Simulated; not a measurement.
# VO3Sr, r2SCAN +U: a self-consistent calculation at fixed positions

Program: an electronic-structure code (development build), plane waves with its own PAW datasets. The cell is a known structure type with other elements put in, at an estimated volume. It was generated, and needn't be a real material.

## Input

Lengths are in Å, energies in eV and positions fractional. Keys for the starting density, mixing and convergence are left out.

```yaml
crystal:
  lattice:
    - [3.92770824, 0.0, 0.0]
    - [0.0, 3.92770824, 0.0]
    - [0.0, 0.0, 3.92770824]
  atoms:
    - { symbol: V, position: [0.0, 0.0, 0.0], spin: 1.0 }
    - { symbol: O, position: [0.5, 0.0, 0.0] }
    - { symbol: O, position: [0.0, 0.5, 0.0] }
    - { symbol: O, position: [0.0, 0.0, 0.5] }
    - { symbol: Sr, position: [0.5, 0.5, 0.5] }
kpoints:
  mp_grid: { grid: [5, 5, 5], shift: [0.5, 0.5, 0.5] }
magnetization:
  spin_polarized: true
scf:
  occupations: { method: fermi_dirac, width: 0.0484 }
hamiltonian:
  pseudopotentials: { kind: paw }
  xc: r2scan
  hubbard:
    projectors: all-electron-ortho-atomic
    sites: [{ species: V, l: d, u_eff: 6.09 }]
basis:
  ecutwfc: 500
```

## Result

- Free energy: -8180.0859 eV per cell, -1636.0172 eV per atom (its zero depends on the PAW datasets)
- Energy extrapolated to zero smearing: -8180.0859 eV per cell
- Valence electrons: 41
- k-points at the start of the run: 63 (the crystal's symmetry wasn't imposed)
- Spin: collinear
- Total spin moment of the cell: about 1.0 μB

Electrons near each atom are the smooth valence density's integral over a sphere (radii in Å: V 1.40, O 0.95, Sr 1.40). The spheres may overlap, only waves up to 11 Å⁻¹ are summed, and the values aren't ionic charges. The spin moments are the program's own, from other spheres that don't overlap.

| Atom | Electrons | Spin moment, μB |
|---|---|---|
| V 1 | 12.88 | 0.92 |
| O 2 | 5.76 | -0.05 |
| O 3 | 5.76 | -0.05 |
| O 4 | 5.76 | -0.05 |
| Sr 5 | 8.03 | 0.00 |

Eigenvalues of the Hubbard occupation matrices (spin up; spin down):

- V 1 3d: 0.19 0.19 0.34 0.34 0.99; 0.10 0.14 0.14 0.28 0.28

Long-wave Fourier components of the smooth valence density, as its integral over the cell times exp(-iG·r), in electrons:

| h k l | d, Å | Re | Im |
|---|---|---|---|
| 0 0 1 | 3.928 | 8.57 | 0.00 |
| 0 1 0 | 3.928 | 8.57 | 0.00 |
| 1 0 0 | 3.928 | 8.57 | 0.00 |
| 0 1 1 | 2.777 | 7.53 | 0.00 |
| 0 1 -1 | 2.777 | 7.42 | 0.00 |
| 1 0 1 | 2.777 | 7.42 | 0.00 |
| 1 0 -1 | 2.777 | 7.53 | 0.00 |
| 1 1 0 | 2.777 | 7.53 | 0.00 |
| 1 -1 0 | 2.777 | 7.42 | 0.00 |
| 1 1 1 | 2.268 | -7.36 | 0.00 |
| 1 1 -1 | 2.268 | -7.36 | 0.00 |
| 1 -1 1 | 2.268 | -7.46 | 0.00 |
| 1 -1 -1 | 2.268 | -7.36 | 0.00 |
| 0 0 2 | 1.964 | 16.6 | 0.00 |

This state isn't known to be the ground state.
